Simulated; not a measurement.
# Ge8Sm4Li4, PBE: a self-consistent calculation at fixed positions

Program: an electronic-structure code (development build), plane waves with its own PAW datasets. The cell is a known structure type with other elements put in, then strained and with its atoms displaced. It was generated, and needn't be a real material.

## Input

Lengths are in Å, energies in eV and positions fractional. Keys for the starting density, mixing and convergence are left out.

```yaml
crystal:
  lattice:
    - [7.959717, 0.10513, -0.101271]
    - [0.053356, 4.044358, -0.097301]
    - [-0.139028, -0.263194, 10.845248]
  atoms:
    - { symbol: Ge, position: [0.222199, 0.259137, 0.065575] }
    - { symbol: Ge, position: [0.278012, 0.751855, 0.564659] }
    - { symbol: Ge, position: [0.728412, 0.251491, 0.434742] }
    - { symbol: Ge, position: [0.775406, 0.761809, 0.933843] }
    - { symbol: Ge, position: [0.148946, 0.234978, 0.678817] }
    - { symbol: Ge, position: [0.352992, 0.733604, 0.182576] }
    - { symbol: Ge, position: [0.658708, 0.250623, 0.811012] }
    - { symbol: Ge, position: [0.844682, 0.738682, 0.315271] }
    - { symbol: Sm, position: [0.136893, 0.249652, 0.363855] }
    - { symbol: Sm, position: [0.361606, 0.747375, 0.86795] }
    - { symbol: Sm, position: [0.640193, 0.240772, 0.135068] }
    - { symbol: Sm, position: [0.86177, 0.750546, 0.63946] }
    - { symbol: Li, position: [0.502113, 0.24814, 0.605574] }
    - { symbol: Li, position: [0.002663, 0.768149, 0.108543] }
    - { symbol: Li, position: [0.994056, 0.242798, 0.887771] }
    - { symbol: Li, position: [0.501874, 0.741719, 0.390212] }
kpoints:
  mp_grid: { grid: [3, 5, 2], shift: [0.0, 0.5, 0.5] }
magnetization:
  spin_polarized: false
scf:
  occupations: { method: fermi_dirac }
  lower_state_search: "off"
hamiltonian:
  pseudopotentials: { kind: paw }
  xc: pbe
basis:
  ecutwfc: 420
```

## Result

- Free energy: -68148.5905 eV per cell, -4259.2869 eV per atom (its zero depends on the PAW datasets)
- Energy extrapolated to zero smearing: -68146.9253 eV per cell
- Valence electrons: 188
- k-points at the start of the run: 15
- Spin: not polarised

Electrons near each atom are the smooth valence density's integral over a sphere (radii in Å: Ge 1.40, Sm 1.40, Li 1.40). The spheres may overlap, only waves up to 11 Å⁻¹ are summed, and the values aren't ionic charges.

| Atom | Electrons |
|---|---|
| Ge 1 | 12.95 |
| Ge 2 | 12.95 |
| Ge 3 | 12.95 |
| Ge 4 | 12.97 |
| Ge 5 | 12.96 |
| Ge 6 | 12.95 |
| Ge 7 | 12.96 |
| Ge 8 | 12.97 |
| Sm 9 | 13.66 |
| Sm 10 | 13.65 |
| Sm 11 | 13.67 |
| Sm 12 | 13.68 |
| Li 13 | 2.79 |
| Li 14 | 2.80 |
| Li 15 | 2.83 |
| Li 16 | 2.80 |

Long-wave Fourier components of the smooth valence density, as its integral over the cell times exp(-iG·r), in electrons:

| h k l | d, Å | Re | Im |
|---|---|---|---|
| 0 0 1 | 10.833 | -0.14 | 0.01 |
| 1 0 0 | 7.956 | 0.64 | 1.28 |
| 1 0 -1 | 6.489 | -18.8 | -0.74 |
| 1 0 1 | 6.338 | -20.0 | 0.81 |
| 0 0 2 | 5.417 | -4.48 | -0.98 |
| 1 0 -2 | 4.529 | 26.0 | -2.85 |
| 1 0 2 | 4.427 | -26.7 | -1.90 |
| 0 1 0 | 4.040 | 0.02 | -0.05 |
| 2 0 0 | 3.978 | -55.6 | 0.80 |
| 0 1 -1 | 3.846 | 3.90 | -1.64 |
| 2 0 -1 | 3.764 | -0.55 | 1.04 |
| 0 1 1 | 3.727 | -3.28 | 3.79 |
| 2 0 1 | 3.705 | 0.41 | -0.04 |
| 1 1 0 | 3.640 | 1.45 | -0.55 |

This state isn't known to be the ground state.
